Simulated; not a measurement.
# La5Mg6Tl6, PBE: a self-consistent calculation at fixed positions

Program: an electronic-structure code (development build), plane waves with its own PAW datasets. The cell is a crystal's, with a point defect. It was generated, and needn't be a real material.

## Input

Lengths are in Å, energies in eV and positions fractional. Keys for the starting density, mixing and convergence are left out.

```yaml
crystal:
  lattice:
    - [7.600876, -0.019035, 0.01488]
    - [-3.807822, 6.742271, 4.648504]
    - [3.826023, -6.712605, 4.621376]
  atoms:
    - { symbol: La, position: [0.471343, 0.017362, 0.988805] }
    - { symbol: La, position: [0.440212, 0.508139, 0.503387] }
    - { symbol: La, position: [0.608238, 0.804022, 0.237359] }
    - { symbol: La, position: [0.00353, 0.715143, 0.287479] }
    - { symbol: La, position: [0.979736, 0.145518, 0.787286] }
    - { symbol: Mg, position: [0.768415, 0.283194, 0.232644] }
    - { symbol: Mg, position: [0.717255, 0.711978, 0.764275] }
    - { symbol: Mg, position: [0.261213, 0.376821, 0.130636] }
    - { symbol: Mg, position: [0.217418, 0.870804, 0.617772] }
    - { symbol: Mg, position: [0.987281, 0.119911, 0.380953] }
    - { symbol: Mg, position: [0.982208, 0.615941, 0.85686] }
    - { symbol: Tl, position: [0.974905, 0.988947, 0.023763] }
    - { symbol: Tl, position: [0.023989, 0.511107, 0.485649] }
    - { symbol: Tl, position: [0.722363, 0.48006, 0.093818] }
    - { symbol: Tl, position: [0.687922, 0.974289, 0.620692] }
    - { symbol: Tl, position: [0.339164, 0.095324, 0.483299] }
    - { symbol: Tl, position: [0.347717, 0.56926, 0.925561] }
kpoints:
  mp_grid: { grid: [3, 3, 3], shift: [0.5, 0.5, 0.0] }
magnetization:
  spin_polarized: false
scf:
  occupations: { method: fermi_dirac }
  lower_state_search: "off"
hamiltonian:
  pseudopotentials: { kind: paw }
  xc: pbe
basis:
  ecutwfc: 420
```

## Result

- Free energy: -111457.9280 eV per cell, -6556.3487 eV per atom (its zero depends on the PAW datasets)
- Energy extrapolated to zero smearing: -111457.7485 eV per cell
- Valence electrons: 193
- k-points at the start of the run: 14
- Spin: not polarised

Electrons near each atom are the smooth valence density's integral over a sphere (radii in Å: La 1.40, Mg 1.40, Tl 1.40). The spheres may overlap, only waves up to 11 Å⁻¹ are summed, and the values aren't ionic charges.

| Atom | Electrons |
|---|---|
| La 1 | 8.23 |
| La 2 | 8.21 |
| La 3 | 8.31 |
| La 4 | 8.30 |
| La 5 | 8.41 |
| Mg 6 | 8.98 |
| Mg 7 | 9.03 |
| Mg 8 | 8.91 |
| Mg 9 | 9.11 |
| Mg 10 | 8.94 |
| Mg 11 | 8.97 |
| Tl 12 | 11.52 |
| Tl 13 | 11.47 |
| Tl 14 | 11.62 |
| Tl 15 | 11.60 |
| Tl 16 | 11.47 |
| Tl 17 | 11.44 |

Long-wave Fourier components of the smooth valence density, as the integral over the cell of the density times exp(-iG·r), in electrons:

| h k l | d, Å | Re | Im |
|---|---|---|---|
| 0 1 0 | 7.653 | 1.07 | 10.2 |
| 0 0 1 | 7.607 | 0.91 | -4.99 |
| 0 1 -1 | 6.718 | 4.27 | -8.42 |
| 1 -1 1 | 6.630 | 3.40 | 4.34 |
| 1 0 0 | 6.601 | 15.9 | 6.24 |
| 1 0 1 | 5.889 | 3.24 | 9.24 |
| 1 -1 0 | 5.866 | 6.59 | 6.68 |
| 0 1 1 | 4.635 | -31.9 | 11.9 |
| 1 -2 1 | 4.436 | -1.23 | -9.80 |
| 1 1 0 | 4.429 | -3.43 | -0.34 |
| 1 -1 2 | 4.428 | -7.00 | -8.14 |
| 1 0 -1 | 4.402 | -6.51 | 10.9 |
| 0 2 -1 | 4.043 | -14.2 | -6.53 |
| 0 1 -2 | 4.023 | 4.89 | -1.59 |

This state isn't known to be the ground state.
